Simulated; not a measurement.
# AuOK3, PBE0: a self-consistent calculation at fixed positions

Program: an electronic-structure code (development build), plane waves with its own PAW datasets. The cell is strained, with displaced atoms. It was generated, and needn't be a real material.

## Input

Lengths are in Å, energies in eV and positions fractional. Keys for the starting density, mixing and convergence are left out.

```yaml
crystal:
  lattice:
    - [5.259711, 0.006564, 0.035641]
    - [0.006564, 5.284932, -0.039502]
    - [0.035641, -0.039502, 5.286461]
  atoms:
    - { symbol: Au, position: [0.986348, 0.017496, 0.996514] }
    - { symbol: O, position: [0.50689, 0.534457, 0.515878] }
    - { symbol: K, position: [0.505955, 0.494351, 0.981773] }
    - { symbol: K, position: [0.060559, 0.522005, 0.482907] }
    - { symbol: K, position: [0.494078, 0.979972, 0.516323] }
kpoints:
  mp_grid: { grid: [2, 2, 2], shift: [0, 0, 0] }
magnetization:
  spin_polarized: false
scf:
  occupations: { method: fermi_dirac }
hamiltonian:
  pseudopotentials: { kind: paw }
  xc: pbe0
basis:
  ecutwfc: 420
```

## Result

The hybrid ran on the mesh above. Its free energy and density were then corrected to a 4×4×4 mesh, by adding the change that a PBE run showed between the two meshes.

- Free energy: -18333.9835 eV per cell, -3666.7967 eV per atom (its zero depends on the PAW datasets)
- Valence electrons: 52
- k-points at the start of the run: 8
- Spin: not polarised

Electrons near each atom are the smooth valence density's integral over a sphere (radii in Å: Au 1.40, O 0.95, K 1.40). The spheres may overlap, only waves up to 11 Å⁻¹ are summed, and the values aren't ionic charges.

| Atom | Electrons |
|---|---|
| Au 1 | 17.79 |
| O 2 | 5.60 |
| K 3 | 7.88 |
| K 4 | 7.92 |
| K 5 | 7.92 |

Long-wave Fourier components of the smooth valence density, as the integral over the cell of the density times exp(-iG·r), in electrons:

| h k l | d, Å | Re | Im |
|---|---|---|---|
| 0 0 1 | 5.286 | 3.15 | 1.72 |
| 0 1 0 | 5.285 | 3.16 | 1.10 |
| 1 0 0 | 5.259 | 2.56 | -0.95 |
| 0 1 -1 | 3.765 | 13.2 | -4.82 |
| 1 0 1 | 3.754 | 13.5 | 1.47 |
| 1 1 0 | 3.733 | 14.0 | 0.25 |
| 1 -1 0 | 3.723 | 13.1 | 5.07 |
| 0 1 1 | 3.709 | 13.0 | -4.05 |
| 1 0 -1 | 3.703 | 13.9 | 5.65 |
| 1 -1 1 | 3.073 | 22.5 | 0.82 |
| 1 1 -1 | 3.050 | 21.6 | -2.07 |
| 1 1 1 | 3.048 | 22.6 | 0.44 |
| 1 -1 -1 | 3.015 | 22.1 | -1.77 |
| 0 0 2 | 2.643 | 27.6 | 0.65 |

This state isn't known to be the ground state.
